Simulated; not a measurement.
# CuCd2P2O8, r2SCAN: a self-consistent calculation at fixed positions

Program: an electronic-structure code (development build), plane waves with its own PAW datasets. The cell is a slab in vacuum. It was generated, and needn't be a real material.

## Input

Lengths are in Å, energies in eV and positions fractional. Keys for the starting density, mixing and convergence are left out.

```yaml
crystal:
  lattice:
    - [5.585803, 0.0, 0.0]
    - [-2.225065, 7.996112, 0.0]
    - [0.0, 0.0, 20.66572391]
  atoms:
    - { symbol: Cu, position: [0.177868, 0.154653, 0.49324671] }
    - { symbol: Cd, position: [0.761016, 0.455082, 0.49134182] }
    - { symbol: Cd, position: [0.593416, 0.850857, 0.49463909] }
    - { symbol: P, position: [0.106066, 0.790673, 0.41130909] }
    - { symbol: P, position: [0.252889, 0.504852, 0.57217236] }
    - { symbol: O, position: [0.096211, 0.636726, 0.58310752] }
    - { symbol: O, position: [0.686436, 0.010243, 0.58869092] }
    - { symbol: O, position: [0.100376, 0.368123, 0.51759629] }
    - { symbol: O, position: [0.266616, 0.937311, 0.46514099] }
    - { symbol: O, position: [0.507451, 0.231061, 0.53692486] }
    - { symbol: O, position: [0.862913, 0.070014, 0.44408363] }
    - { symbol: O, position: [0.867517, 0.715331, 0.4405888] }
    - { symbol: O, position: [0.51527, 0.595384, 0.5433168] }
kpoints:
  mp_grid: { grid: [4, 3, 1], shift: [0.0, 0.5, 0.0] }
magnetization:
  spin_polarized: false
scf:
  occupations: { method: gaussian, width: 0.1383 }
  lower_state_search: "off"
hamiltonian:
  pseudopotentials: { kind: paw }
  xc: r2scan
efield:
  axis: 3
  dipole_correction: true
basis:
  ecutwfc: 500
```

## Result

- Free energy: -29220.2391 eV per cell, -2247.7107 eV per atom (its zero depends on the PAW datasets)
- Energy extrapolated to zero smearing: -29220.1523 eV per cell
- Valence electrons: 117
- k-points at the start of the run: 7
- Spin: not polarised

Electrons near each atom are the smooth valence density's integral over a sphere (radii in Å: Cu 1.40, Cd 1.40, P 1.39, O 0.95). The spheres may overlap, only waves up to 11 Å⁻¹ are summed, and the values aren't ionic charges.

| Atom | Electrons |
|---|---|
| Cu 1 | 18.51 |
| Cd 2 | 18.53 |
| Cd 3 | 18.58 |
| P 4 | 6.49 |
| P 5 | 7.16 |
| O 6 | 5.68 |
| O 7 | 5.20 |
| O 8 | 5.75 |
| O 9 | 5.69 |
| O 10 | 5.39 |
| O 11 | 5.44 |
| O 12 | 5.95 |
| O 13 | 5.83 |

Long-wave Fourier components of the smooth valence density, as the integral over the cell of the density times exp(-iG·r), in electrons:

| h k l | d, Å | Re | Im |
|---|---|---|---|
| 0 0 1 | 20.666 | -112 | 1.41 |
| 0 0 2 | 10.333 | 96.8 | -1.78 |
| 0 1 0 | 7.996 | 3.97 | 1.59 |
| 0 1 1 | 7.457 | -1.51 | -5.16 |
| 0 1 -1 | 7.457 | -5.80 | 4.89 |
| 0 0 3 | 6.889 | -76.9 | 0.43 |
| 0 1 2 | 6.324 | -0.93 | 5.66 |
| 0 1 -2 | 6.324 | 6.60 | -13.0 |
| 1 0 0 | 5.381 | -0.45 | 8.35 |
| 0 1 3 | 5.219 | 2.81 | -4.04 |
| 0 1 -3 | 5.219 | -6.47 | 20.7 |
| 1 0 1 | 5.208 | 2.96 | -13.1 |
| 1 0 -1 | 5.208 | -0.40 | -3.27 |
| 0 0 4 | 5.166 | 56.9 | 2.69 |

This state isn't known to be the ground state.
